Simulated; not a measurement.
# PtC, r2SCAN: a self-consistent calculation at fixed positions

Program: an electronic-structure code (development build), plane waves with its own PAW datasets. The cell is a known structure type with other elements put in, then strained and with its atoms displaced. It was generated, and needn't be a real material.

## Input

Lengths are in Å, energies in eV and positions fractional. Keys for the starting density, mixing and convergence are left out.

```yaml
crystal:
  lattice:
    - [2.801776, 0.067894, -0.043348]
    - [0.067894, 2.812234, -0.054685]
    - [-0.044049, -0.055569, 2.735215]
  atoms:
    - { symbol: Pt, position: [0.012266, 0.992909, 0.00093] }
    - { symbol: C, position: [0.48243, 0.483996, 0.485268] }
kpoints:
  mp_grid: { grid: [6, 6, 7], shift: [0.0, 0.0, 0.0] }
magnetization:
  spin_polarized: false
scf:
  occupations: { method: fermi_dirac }
  lower_state_search: "off"
hamiltonian:
  pseudopotentials: { kind: paw }
  xc: r2scan
basis:
  ecutwfc: 500
```

## Result

- Free energy: -12784.3835 eV per cell, -6392.1918 eV per atom (its zero depends on the PAW datasets)
- Energy extrapolated to zero smearing: -12784.3638 eV per cell
- Valence electrons: 22
- k-points at the start of the run: 128
- Spin: not polarised

Electrons near each atom are the smooth valence density's integral over a sphere (radii in Å: Pt 1.40, C 1.06). The spheres may overlap, only waves up to 11 Å⁻¹ are summed, and the values aren't ionic charges.

| Atom | Electrons |
|---|---|
| Pt 1 | 17.17 |
| C 2 | 3.50 |

Long-wave Fourier components of the smooth valence density, as its integral over the cell times exp(-iG·r), in electrons:

| h k l | d, Å | Re | Im |
|---|---|---|---|
| 0 1 0 | 2.808 | 8.08 | 0.24 |
| 1 0 0 | 2.798 | 8.03 | -1.01 |
| 0 0 1 | 2.733 | 7.88 | -0.25 |
| 1 1 0 | 2.031 | 7.68 | 0.00 |
| 0 1 -1 | 1.997 | 7.48 | 0.34 |
| 1 0 -1 | 1.985 | 7.39 | -0.44 |
| 1 -1 0 | 1.937 | 6.98 | -0.73 |
| 1 0 1 | 1.926 | 6.93 | -0.33 |
| 0 1 1 | 1.922 | 6.91 | 0.40 |
| 1 1 -1 | 1.670 | 3.75 | -0.19 |
| 1 1 1 | 1.593 | 3.44 | -0.28 |
| 1 -1 1 | 1.585 | 3.36 | -0.53 |
| 1 -1 -1 | 1.576 | 3.33 | -0.40 |
| 0 2 0 | 1.404 | 2.99 | 0.29 |

This state isn't known to be the ground state.
